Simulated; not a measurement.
# S4Li2Nb2, HSE06: a self-consistent calculation at fixed positions

Program: an electronic-structure code (development build), plane waves with its own PAW datasets. The cell matches entry 1538423 of the Crystallography Open Database, at 1.034 times its volume per atom.

## Input

Lengths are in Å, energies in eV and positions fractional. Keys for the starting density, mixing and convergence are left out.

```yaml
crystal:
  lattice:
    - [1.683992, 2.916759, 0.0]
    - [-1.683992, 2.916759, 0.0]
    - [0.0, 0.0, 13.043229]
  atoms:
    - { symbol: S, position: [0.3333, 0.3334, 0.128] }
    - { symbol: S, position: [0.6666, 0.6667, 0.628] }
    - { symbol: S, position: [0.3333, 0.3334, 0.372] }
    - { symbol: S, position: [0.6667, 0.6667, 0.872] }
    - { symbol: Li, position: [0.0, 0.0, 0.0] }
    - { symbol: Li, position: [0.0, 0.0, 0.5] }
    - { symbol: Nb, position: [0.0, 0.0, 0.25] }
    - { symbol: Nb, position: [0.0, 0.0, 0.75] }
kpoints:
  mp_grid: { grid: [4, 4, 1], shift: [0, 0, 0] }
magnetization:
  spin_polarized: false
scf:
  occupations: { method: fermi_dirac }
hamiltonian:
  pseudopotentials: { kind: paw }
  xc: hse06
basis:
  ecutwfc: 420
```

## Result

The hybrid ran on the mesh above. Its free energy and density were then corrected to a 6×6×2 mesh, by adding the change that a PBE run showed between the two meshes.

- Free energy: -13139.8738 eV per cell, -1642.4842 eV per atom (its zero depends on the PAW datasets)
- Valence electrons: 56
- k-points at the start of the run: 7
- Spin: not polarised

Electrons near each atom are the smooth valence density's integral over a sphere (radii in Å: S 1.32, Li 1.40, Nb 1.40). The spheres may overlap, only waves up to 11 Å⁻¹ are summed, and the values aren't ionic charges.

| Atom | Electrons |
|---|---|
| S 1 | 5.54 |
| S 2 | 5.54 |
| S 3 | 5.54 |
| S 4 | 5.54 |
| Li 5 | 2.82 |
| Li 6 | 2.82 |
| Nb 7 | 11.36 |
| Nb 8 | 11.36 |

Long-wave Fourier components of the smooth valence density, as its integral over the cell times exp(-iG·r), in electrons:

| h k l | d, Å | Re | Im |
|---|---|---|---|
| 0 0 2 | 6.522 | -17.8 | 0.00 |
| 0 0 4 | 3.261 | 6.45 | 0.00 |
| 0 1 0 | 2.917 | 11.6 | 0.00 |
| 1 0 0 | 2.917 | 11.6 | 0.00 |
| 1 1 0 | 2.917 | 11.6 | 0.00 |
| 0 1 1 | 2.846 | -5.94 | 0.00 |
| 0 1 -1 | 2.846 | 5.94 | 0.00 |
| 1 0 1 | 2.846 | -5.94 | 0.00 |
| 1 0 -1 | 2.846 | 5.94 | 0.00 |
| 1 1 1 | 2.846 | 5.94 | 0.00 |
| 1 1 -1 | 2.846 | -5.94 | 0.00 |
| 0 1 2 | 2.663 | -7.96 | 0.00 |
| 0 1 -2 | 2.663 | -7.96 | 0.00 |
| 1 1 2 | 2.663 | -7.96 | 0.00 |

This state isn't known to be the ground state.
